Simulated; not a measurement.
# SeBi2Te2, PBE: a self-consistent calculation at fixed positions

Program: an electronic-structure code (development build), plane waves with its own PAW datasets. The cell is a known structure type with other elements put in, at an estimated volume. It was generated, and needn't be a real material.

## Input

Lengths are in Å, energies in eV and positions fractional. Keys for the starting density, mixing and convergence are left out.

```yaml
crystal:
  lattice:
    - [0.0, 4.502395, 0.0]
    - [4.502395, 0.0, 0.0]
    - [2.251198, 2.251198, -7.066018]
  atoms:
    - { symbol: Se, position: [0.0, 0.0, 0.0] }
    - { symbol: Bi, position: [0.353, 0.353, 0.294] }
    - { symbol: Bi, position: [0.647, 0.647, 0.706] }
    - { symbol: Te, position: [0.5, 0.0, 0.0] }
    - { symbol: Te, position: [0.0, 0.5, 0.0] }
kpoints:
  mp_grid: { grid: [4, 4, 3], shift: [0.0, 0.0, 0.5] }
magnetization:
  spin_polarized: false
scf:
  occupations: { method: fermi_dirac }
  lower_state_search: "off"
hamiltonian:
  pseudopotentials: { kind: paw }
  xc: pbe
basis:
  ecutwfc: 420
```

## Result

- Free energy: -44212.4421 eV per cell, -8842.4884 eV per atom (its zero depends on the PAW datasets)
- Energy extrapolated to zero smearing: -44212.3827 eV per cell
- Valence electrons: 78
- k-points at the start of the run: 17
- Spin: not polarised

Electrons near each atom are the smooth valence density's integral over a sphere (radii in Å: Se 1.40, Bi 1.40, Te 1.40). The spheres may overlap, only waves up to 11 Å⁻¹ are summed, and the values aren't ionic charges.

| Atom | Electrons |
|---|---|
| Se 1 | 16.39 |
| Bi 2 | 12.82 |
| Bi 3 | 12.82 |
| Te 4 | 14.67 |
| Te 5 | 14.67 |

Long-wave Fourier components of the smooth valence density, as its integral over the cell times exp(-iG·r), in electrons:

| h k l | d, Å | Re | Im |
|---|---|---|---|
| 0 0 1 | 7.066 | 36.0 | 0.00 |
| 0 1 0 | 4.290 | 0.17 | 0.00 |
| 0 1 1 | 4.290 | 0.16 | 0.00 |
| 1 0 0 | 4.290 | 0.17 | 0.00 |
| 1 0 1 | 4.290 | 0.16 | 0.00 |
| 0 0 2 | 3.533 | 17.4 | 0.00 |
| 0 1 -1 | 3.255 | 27.3 | 0.00 |
| 1 0 -1 | 3.255 | 27.3 | 0.00 |
| 0 1 2 | 3.255 | 27.3 | 0.00 |
| 1 0 2 | 3.255 | 27.3 | 0.00 |
| 1 -1 0 | 3.184 | 8.39 | 0.00 |
| 1 1 1 | 3.184 | 8.38 | 0.00 |
| 1 1 0 | 2.903 | -11.6 | 0.00 |
| 1 -1 1 | 2.903 | -11.6 | 0.00 |

This state isn't known to be the ground state.
